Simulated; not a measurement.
# B4Y2Rh6, r2SCAN: a self-consistent calculation at fixed positions

Program: an electronic-structure code (development build), plane waves with its own PAW datasets. The cell is a slab in vacuum. It was generated, and needn't be a real material.

## Input

Lengths are in Å, energies in eV and positions fractional. Keys for the starting density, mixing and convergence are left out.

```yaml
crystal:
  lattice:
    - [3.143308, 0.0, 0.0]
    - [-0.112905, 5.440292, 0.0]
    - [0.0, 0.0, 22.217044]
  atoms:
    - { symbol: B, position: [0.991991, 0.441917, 0.109081] }
    - { symbol: B, position: [0.976167, 0.931437, 0.320313] }
    - { symbol: B, position: [0.006051, 0.927141, 0.183662] }
    - { symbol: B, position: [0.022643, 0.431869, 0.398541] }
    - { symbol: "Y", position: [0.957954, 0.909897, 0.038717] }
    - { symbol: "Y", position: [0.999043, 0.447053, 0.253063] }
    - { symbol: Rh, position: [0.480992, 0.664074, 0.146337] }
    - { symbol: Rh, position: [0.492423, 0.220318, 0.355922] }
    - { symbol: Rh, position: [0.498961, 0.41805, 0.033011] }
    - { symbol: Rh, position: [0.481498, 0.926738, 0.248736] }
    - { symbol: Rh, position: [0.512316, 0.154901, 0.140841] }
    - { symbol: Rh, position: [0.441938, 0.684175, 0.357493] }
kpoints:
  mp_grid: { grid: [6, 4, 1], shift: [0.5, 0.0, 0.0] }
magnetization:
  spin_polarized: false
scf:
  occupations: { method: fermi_dirac }
  lower_state_search: "off"
hamiltonian:
  pseudopotentials: { kind: paw }
  xc: r2scan
basis:
  ecutwfc: 500
```

## Result

- Free energy: -46840.2246 eV per cell, -3903.3521 eV per atom (its zero depends on the PAW datasets)
- Energy extrapolated to zero smearing: -46840.1069 eV per cell
- Valence electrons: 136
- k-points at the start of the run: 12
- Spin: not polarised

Electrons near each atom are the smooth valence density's integral over a sphere (radii in Å: B 1.15, Y 1.40, Rh 1.40). The spheres may overlap, only waves up to 11 Å⁻¹ are summed, and the values aren't ionic charges.

| Atom | Electrons |
|---|---|
| B 1 | 2.85 |
| B 2 | 2.79 |
| B 3 | 3.00 |
| B 4 | 2.61 |
| Y 5 | 8.82 |
| Y 6 | 8.88 |
| Rh 7 | 16.64 |
| Rh 8 | 16.45 |
| Rh 9 | 16.16 |
| Rh 10 | 16.68 |
| Rh 11 | 16.52 |
| Rh 12 | 16.48 |

Long-wave Fourier components of the smooth valence density, as its integral over the cell times exp(-iG·r), in electrons:

| h k l | d, Å | Re | Im |
|---|---|---|---|
| 0 0 1 | 22.217 | 26.7 | -95.5 |
| 0 0 2 | 11.108 | -19.9 | -11.2 |
| 0 0 3 | 7.406 | 19.5 | -20.2 |
| 0 0 4 | 5.554 | -19.6 | -17.6 |
| 0 1 0 | 5.440 | -3.13 | 0.67 |
| 0 1 1 | 5.284 | 0.92 | -5.53 |
| 0 1 -1 | 5.284 | -6.80 | 1.28 |
| 0 1 2 | 4.886 | -12.6 | -10.7 |
| 0 1 -2 | 4.886 | -13.8 | -6.21 |
| 0 0 5 | 4.443 | 9.61 | 16.3 |
| 0 1 3 | 4.384 | -16.1 | 7.92 |
| 0 1 -3 | 4.384 | -0.70 | -17.3 |
| 0 1 4 | 3.886 | 0.54 | 7.87 |
| 0 1 -4 | 3.886 | 8.94 | -1.64 |

This state isn't known to be the ground state.
